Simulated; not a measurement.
# CuLaH3, r2SCAN: a self-consistent calculation at fixed positions

Program: an electronic-structure code (development build), plane waves with its own PAW datasets. The cell is a known structure type with other elements put in, at an estimated volume. It was generated, and needn't be a real material.

## Input

Lengths are in Å, energies in eV and positions fractional. Keys for the starting density, mixing and convergence are left out.

```yaml
crystal:
  lattice:
    - [3.741422, 0.0, 0.0]
    - [0.0, 3.741422, 0.0]
    - [0.0, 0.0, 3.891912]
  atoms:
    - { symbol: Cu, position: [0.0, 0.0, 0.0] }
    - { symbol: La, position: [0.5, 0.5, 0.5] }
    - { symbol: H, position: [0.0, 0.0, 0.5] }
    - { symbol: H, position: [0.5, 0.0, 0.0] }
    - { symbol: H, position: [0.0, 0.5, 0.0] }
kpoints:
  mp_grid: { grid: [5, 5, 5], shift: [0.0, 0.0, 0.5] }
magnetization:
  spin_polarized: false
scf:
  occupations: { method: gaussian, width: 0.0503 }
  lower_state_search: "off"
hamiltonian:
  pseudopotentials: { kind: paw }
  xc: r2scan
basis:
  ecutwfc: 500
```

## Result

- Free energy: -12945.3390 eV per cell, -2589.0678 eV per atom (its zero depends on the PAW datasets)
- Energy extrapolated to zero smearing: -12945.3367 eV per cell
- Valence electrons: 33
- k-points at the start of the run: 18
- Spin: not polarised

Electrons near each atom are the smooth valence density's integral over a sphere (radii in Å: Cu 1.40, La 1.40, H 0.66). The spheres may overlap, only waves up to 11 Å⁻¹ are summed, and the values aren't ionic charges.

| Atom | Electrons |
|---|---|
| Cu 1 | 18.71 |
| La 2 | 8.23 |
| H 3 | 0.65 |
| H 4 | 0.65 |
| H 5 | 0.65 |

Long-wave Fourier components of the smooth valence density, as its integral over the cell times exp(-iG·r), in electrons:

| h k l | d, Å | Re | Im |
|---|---|---|---|
| 0 0 1 | 3.892 | 11.1 | 0.00 |
| 0 1 0 | 3.741 | 11.2 | 0.00 |
| 1 0 0 | 3.741 | 11.2 | 0.00 |
| 0 1 1 | 2.697 | 16.4 | 0.00 |
| 0 1 -1 | 2.697 | 16.4 | 0.00 |
| 1 0 1 | 2.697 | 16.4 | 0.00 |
| 1 0 -1 | 2.697 | 16.4 | 0.00 |
| 1 1 0 | 2.646 | 16.2 | 0.00 |
| 1 -1 0 | 2.646 | 16.2 | 0.00 |
| 1 1 1 | 2.188 | 8.74 | 0.00 |
| 1 1 -1 | 2.188 | 8.74 | 0.00 |
| 1 -1 1 | 2.188 | 8.74 | 0.00 |
| 1 -1 -1 | 2.188 | 8.74 | 0.00 |
| 0 0 2 | 1.946 | 13.7 | 0.00 |

This state isn't known to be the ground state.
